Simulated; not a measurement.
# B6Cr2Th, a composed functional: a self-consistent calculation at fixed positions

Program: an electronic-structure code (development build), plane waves with its own PAW datasets. The cell is strained, with displaced atoms. It was generated, and needn't be a real material.

## Input

Lengths are in Å, energies in eV and positions fractional. Keys for the starting density, mixing and convergence are left out.

```yaml
crystal:
  lattice:
    - [-1.568842, 3.399203, 4.202939]
    - [3.19594, -0.001311, 0.023029]
    - [1.566105, 3.353549, -4.167996]
  atoms:
    - { symbol: B, position: [0.551635, 0.28237, 0.954217] }
    - { symbol: B, position: [0.069274, 0.291565, 0.453925] }
    - { symbol: B, position: [0.449637, 0.737945, 0.071175] }
    - { symbol: B, position: [0.917253, 0.706186, 0.539543] }
    - { symbol: Cr, position: [0.352309, 0.829917, 0.646634] }
    - { symbol: Cr, position: [0.66804, 0.164386, 0.353669] }
    - { symbol: Th, position: [0.023169, 0.95392, 0.017259] }
    - { symbol: B, position: [0.633361, 0.499458, 0.62598] }
    - { symbol: B, position: [0.361147, 0.544513, 0.350437] }
kpoints:
  mp_grid: { grid: [4, 6, 4], shift: [0.5, 0.0, 0.5] }
magnetization:
  spin_polarized: false
scf:
  occupations: { method: fermi_dirac }
  lower_state_search: "off"
hamiltonian:
  pseudopotentials: { kind: paw }
  xc: { exchange: r2scan, correlation: pbe }
basis:
  ecutwfc: 500
```

## Result

- Free energy: -20950.6149 eV per cell, -2327.8461 eV per atom (its zero depends on the PAW datasets)
- Energy extrapolated to zero smearing: -20950.5533 eV per cell
- Valence electrons: 58
- k-points at the start of the run: 48
- Spin: not polarised

Electrons near each atom are the smooth valence density's integral over a sphere (radii in Å: B 1.15, Cr 1.40, Th 1.40). The spheres may overlap, only waves up to 11 Å⁻¹ are summed, and the values aren't ionic charges.

| Atom | Electrons |
|---|---|
| B 1 | 3.17 |
| B 2 | 3.20 |
| B 3 | 3.38 |
| B 4 | 3.25 |
| Cr 5 | 13.98 |
| Cr 6 | 14.23 |
| Th 7 | 8.69 |
| B 8 | 3.34 |
| B 9 | 3.46 |

Long-wave Fourier components of the smooth valence density, as the integral over the cell of the density times exp(-iG·r), in electrons:

| h k l | d, Å | Re | Im |
|---|---|---|---|
| 1 0 0 | 5.288 | -8.60 | -0.20 |
| 0 0 1 | 5.234 | -9.84 | -1.55 |
| 1 0 -1 | 4.197 | -3.09 | -0.33 |
| 1 0 1 | 3.376 | 17.7 | -2.54 |
| 0 1 0 | 3.001 | 9.01 | 1.73 |
| 1 -1 -1 | 2.972 | 10.1 | -2.67 |
| 1 -1 0 | 2.890 | -13.8 | 0.27 |
| 0 1 1 | 2.888 | -12.2 | 0.11 |
| 2 0 0 | 2.644 | -1.42 | 0.18 |
| 0 0 2 | 2.617 | 1.29 | -0.88 |
| 2 0 -1 | 2.594 | 17.7 | -2.47 |
| 1 0 -2 | 2.575 | 17.1 | -0.79 |
| 1 1 0 | 2.398 | 10.2 | -0.35 |
| 0 1 -1 | 2.390 | 9.07 | 0.67 |

This state isn't known to be the ground state. Spin polarisation was switched off, and a magnetic state may lie much lower.
